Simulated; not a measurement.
# As8Ca4Zn8, PBE: a self-consistent calculation at fixed positions

Program: an electronic-structure code (development build), plane waves with its own PAW datasets. The cell is a crystal's, with a point defect. It was generated, and needn't be a real material.

## Input

Lengths are in Å, energies in eV and positions fractional. Keys for the starting density, mixing and convergence are left out.

```yaml
crystal:
  lattice:
    - [8.294569, 0.005266, -0.003778]
    - [-4.142724, 7.177693, 0.000698]
    - [-0.003182, -0.001159, 6.992308]
  atoms:
    - { symbol: As, position: [0.140488, 0.325206, 0.29585] }
    - { symbol: As, position: [0.183851, 0.871597, 0.249517] }
    - { symbol: As, position: [0.662378, 0.320139, 0.278903] }
    - { symbol: As, position: [0.661915, 0.821617, 0.230169] }
    - { symbol: As, position: [0.334549, 0.166965, 0.768321] }
    - { symbol: As, position: [0.316984, 0.649002, 0.7316] }
    - { symbol: As, position: [0.84555, 0.176191, 0.737885] }
    - { symbol: As, position: [0.835041, 0.683607, 0.743003] }
    - { symbol: Ca, position: [0.015159, 0.006532, 0.021108] }
    - { symbol: Zn, position: [0.994028, 0.531982, 0.989866] }
    - { symbol: Ca, position: [0.485628, 0.014208, 0.985154] }
    - { symbol: Ca, position: [0.488409, 0.489538, 0.029227] }
    - { symbol: Ca, position: [0.151444, 0.33499, 0.62686] }
    - { symbol: Zn, position: [0.180881, 0.823552, 0.635774] }
    - { symbol: Zn, position: [0.649358, 0.296931, 0.626339] }
    - { symbol: Zn, position: [0.680548, 0.848505, 0.608634] }
    - { symbol: Zn, position: [0.321652, 0.140205, 0.376953] }
    - { symbol: Zn, position: [0.304943, 0.664059, 0.351858] }
    - { symbol: Zn, position: [0.809575, 0.155095, 0.371957] }
    - { symbol: Zn, position: [0.848662, 0.669652, 0.374993] }
kpoints:
  mp_grid: { grid: [3, 3, 3], shift: [0.5, 0.0, 0.0] }
magnetization:
  spin_polarized: false
scf:
  occupations: { method: fermi_dirac }
  lower_state_search: "off"
hamiltonian:
  pseudopotentials: { kind: paw }
  xc: pbe
basis:
  ecutwfc: 420
```

## Result

- Free energy: -72674.8486 eV per cell, -3633.7424 eV per atom (its zero depends on the PAW datasets)
- Energy extrapolated to zero smearing: -72674.8111 eV per cell
- Valence electrons: 256
- k-points at the start of the run: 14
- Spin: not polarised

Electrons near each atom are the smooth valence density's integral over a sphere (radii in Å: As 1.40, Ca 1.40, Zn 1.40). The spheres may overlap, only waves up to 11 Å⁻¹ are summed, and the values aren't ionic charges.

| Atom | Electrons |
|---|---|
| As 1 | 14.35 |
| As 2 | 14.46 |
| As 3 | 14.27 |
| As 4 | 14.18 |
| As 5 | 14.32 |
| As 6 | 14.29 |
| As 7 | 14.38 |
| As 8 | 14.12 |
| Ca 9 | 8.51 |
| Zn 10 | 10.78 |
| Ca 11 | 8.54 |
| Ca 12 | 8.45 |
| Ca 13 | 9.29 |
| Zn 14 | 11.31 |
| Zn 15 | 11.34 |
| Zn 16 | 11.22 |
| Zn 17 | 11.56 |
| Zn 18 | 11.26 |
| Zn 19 | 11.49 |
| Zn 20 | 11.21 |

Long-wave Fourier components of the smooth valence density, as its integral over the cell times exp(-iG·r), in electrons:

| h k l | d, Å | Re | Im |
|---|---|---|---|
| 1 0 0 | 7.186 | 4.90 | -2.18 |
| 0 1 0 | 7.180 | 6.45 | -0.28 |
| 1 -1 0 | 7.179 | -8.90 | -5.86 |
| 0 0 1 | 6.992 | -29.3 | -3.34 |
| 1 0 -1 | 5.014 | 0.20 | -4.35 |
| 1 -1 -1 | 5.010 | 4.36 | -2.51 |
| 0 1 -1 | 5.010 | -2.29 | 6.58 |
| 1 0 1 | 5.009 | -0.60 | -2.17 |
| 0 1 1 | 5.009 | -2.18 | 1.93 |
| 1 -1 1 | 5.007 | 3.71 | -8.58 |
| 1 1 0 | 4.148 | -1.35 | 4.34 |
| 2 -1 0 | 4.147 | -5.95 | 7.92 |
| 1 -2 0 | 4.144 | 4.56 | -11.7 |
| 2 0 0 | 3.593 | -53.6 | -0.33 |

This state isn't known to be the ground state.
